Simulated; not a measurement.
# IRbCl2, PBE with spin-orbit coupling: a self-consistent calculation at fixed positions

Program: an electronic-structure code (development build), plane waves with its own PAW datasets. The cell is a known structure type with other elements put in, then strained and with its atoms displaced. It was generated, and needn't be a real material.

## Input

Lengths are in Å, energies in eV and positions fractional. Keys for the starting density, mixing and convergence are left out.

```yaml
crystal:
  lattice:
    - [5.357391, 0.028471, -0.008316]
    - [1.800213, 5.075627, -0.03683]
    - [1.772427, 1.236327, 4.85424]
  atoms:
    - { symbol: I, position: [0.485203, 0.524593, 0.493715] }
    - { symbol: Rb, position: [0.026483, 0.01603, 0.992889] }
    - { symbol: Cl, position: [0.328176, 0.258427, 0.294583] }
    - { symbol: Cl, position: [0.749904, 0.702841, 0.710915] }
kpoints:
  mp_grid: { grid: [4, 4, 4], shift: [0.0, 0.5, 0.5] }
magnetization:
  noncollinear: true
  spin_orbit: true
scf:
  occupations: { method: fermi_dirac }
hamiltonian:
  pseudopotentials: { kind: paw_fr }
  xc: pbe
basis:
  ecutwfc: 420
```

## Result

- Free energy: -12946.9851 eV per cell, -3236.7463 eV per atom (its zero depends on the PAW datasets)
- Energy extrapolated to zero smearing: -12946.9851 eV per cell
- Valence electrons: 40
- k-points at the start of the run: 32
- Spin: spinor wavefunctions, with every site's spin moment under 0.01 μB

Electrons near each atom are the smooth valence density's integral over a sphere (radii in Å: I 1.40, Rb 1.40, Cl 1.28). The spheres may overlap, only waves up to 11 Å⁻¹ are summed, and the values aren't ionic charges.

| Atom | Electrons |
|---|---|
| I 1 | 14.99 |
| Rb 2 | 7.44 |
| Cl 3 | 6.19 |
| Cl 4 | 6.17 |

Long-wave Fourier components of the smooth valence density, as its integral over the cell times exp(-iG·r), in electrons:

| h k l | d, Å | Re | Im |
|---|---|---|---|
| 0 1 0 | 4.920 | -9.00 | 1.23 |
| 1 0 0 | 4.878 | -9.81 | -1.61 |
| 0 0 1 | 4.865 | -10.0 | -0.16 |
| 1 1 0 | 4.025 | 8.99 | -1.16 |
| 1 1 1 | 3.987 | -1.02 | -1.82 |
| 1 0 1 | 3.980 | 9.60 | 3.09 |
| 0 1 1 | 3.964 | 9.10 | -2.61 |
| 0 1 -1 | 3.109 | 21.5 | -1.60 |
| 1 -1 0 | 3.087 | 20.9 | -0.38 |
| 1 0 -1 | 3.080 | 21.4 | -1.98 |
| 1 1 -1 | 2.626 | -6.32 | -0.07 |
| 1 2 1 | 2.623 | 16.0 | -2.80 |
| 1 -1 1 | 2.618 | -6.62 | -1.83 |
| 2 1 1 | 2.615 | 15.4 | -1.92 |

This state isn't known to be the ground state.
